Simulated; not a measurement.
# Bi2Cl6, r2SCAN: a self-consistent calculation at fixed positions

Program: an electronic-structure code (development build), plane waves with its own PAW datasets. The cell is a known structure type with other elements put in, at an estimated volume. It was generated, and needn't be a real material.

## Input

Lengths are in Å, energies in eV and positions fractional. Keys for the starting density, mixing and convergence are left out.

```yaml
crystal:
  lattice:
    - [7.515041, 0.0, 0.0]
    - [-3.757521, 6.508219, 0.0]
    - [0.0, 0.0, 4.315548]
  atoms:
    - { symbol: Bi, position: [0.3333, 0.6667, 0.25] }
    - { symbol: Bi, position: [0.6666, 0.3333, 0.75] }
    - { symbol: Cl, position: [0.375, 0.292, 0.25] }
    - { symbol: Cl, position: [0.083, 0.375, 0.75] }
    - { symbol: Cl, position: [0.708, 0.083, 0.25] }
    - { symbol: Cl, position: [0.625, 0.708, 0.75] }
    - { symbol: Cl, position: [0.917, 0.625, 0.25] }
    - { symbol: Cl, position: [0.292, 0.917, 0.75] }
kpoints:
  mp_grid: { grid: [3, 3, 4], shift: [0.0, 0.0, 0.5] }
magnetization:
  spin_polarized: false
scf:
  occupations: { method: fermi_dirac }
  lower_state_search: "off"
hamiltonian:
  pseudopotentials: { kind: paw }
  xc: r2scan
basis:
  ecutwfc: 500
```

## Result

- Free energy: -31331.9033 eV per cell, -3916.4879 eV per atom (its zero depends on the PAW datasets)
- Energy extrapolated to zero smearing: -31331.9033 eV per cell
- Valence electrons: 72
- k-points at the start of the run: 10
- Spin: not polarised

Electrons near each atom are the smooth valence density's integral over a sphere (radii in Å: Bi 1.40, Cl 1.28). The spheres may overlap, only waves up to 11 Å⁻¹ are summed, and the values aren't ionic charges.

| Atom | Electrons |
|---|---|
| Bi 1 | 12.34 |
| Bi 2 | 12.34 |
| Cl 3 | 6.17 |
| Cl 4 | 6.17 |
| Cl 5 | 6.17 |
| Cl 6 | 6.17 |
| Cl 7 | 6.17 |
| Cl 8 | 6.17 |

Long-wave Fourier components of the smooth valence density, as the integral over the cell of the density times exp(-iG·r), in electrons:

| h k l | d, Å | Re | Im |
|---|---|---|---|
| 0 1 0 | 6.508 | -13.6 | 0.00 |
| 1 -1 0 | 6.508 | -13.6 | 0.00 |
| 1 0 0 | 6.508 | -13.6 | 0.00 |
| 1 -2 0 | 3.757 | 7.98 | 0.01 |
| 1 1 0 | 3.757 | 7.98 | 0.01 |
| 2 -1 0 | 3.757 | 7.98 | 0.01 |
| 0 1 1 | 3.597 | 9.15 | 0.00 |
| 0 1 -1 | 3.597 | -9.15 | 0.00 |
| 1 -1 1 | 3.597 | 9.15 | 0.01 |
| 1 -1 -1 | 3.597 | -9.15 | -0.01 |
| 1 0 1 | 3.597 | -9.15 | 0.00 |
| 1 0 -1 | 3.597 | 9.15 | 0.00 |
| 0 2 0 | 3.254 | -11.0 | 0.00 |
| 2 -2 0 | 3.254 | -11.0 | -0.01 |

This state isn't known to be the ground state.
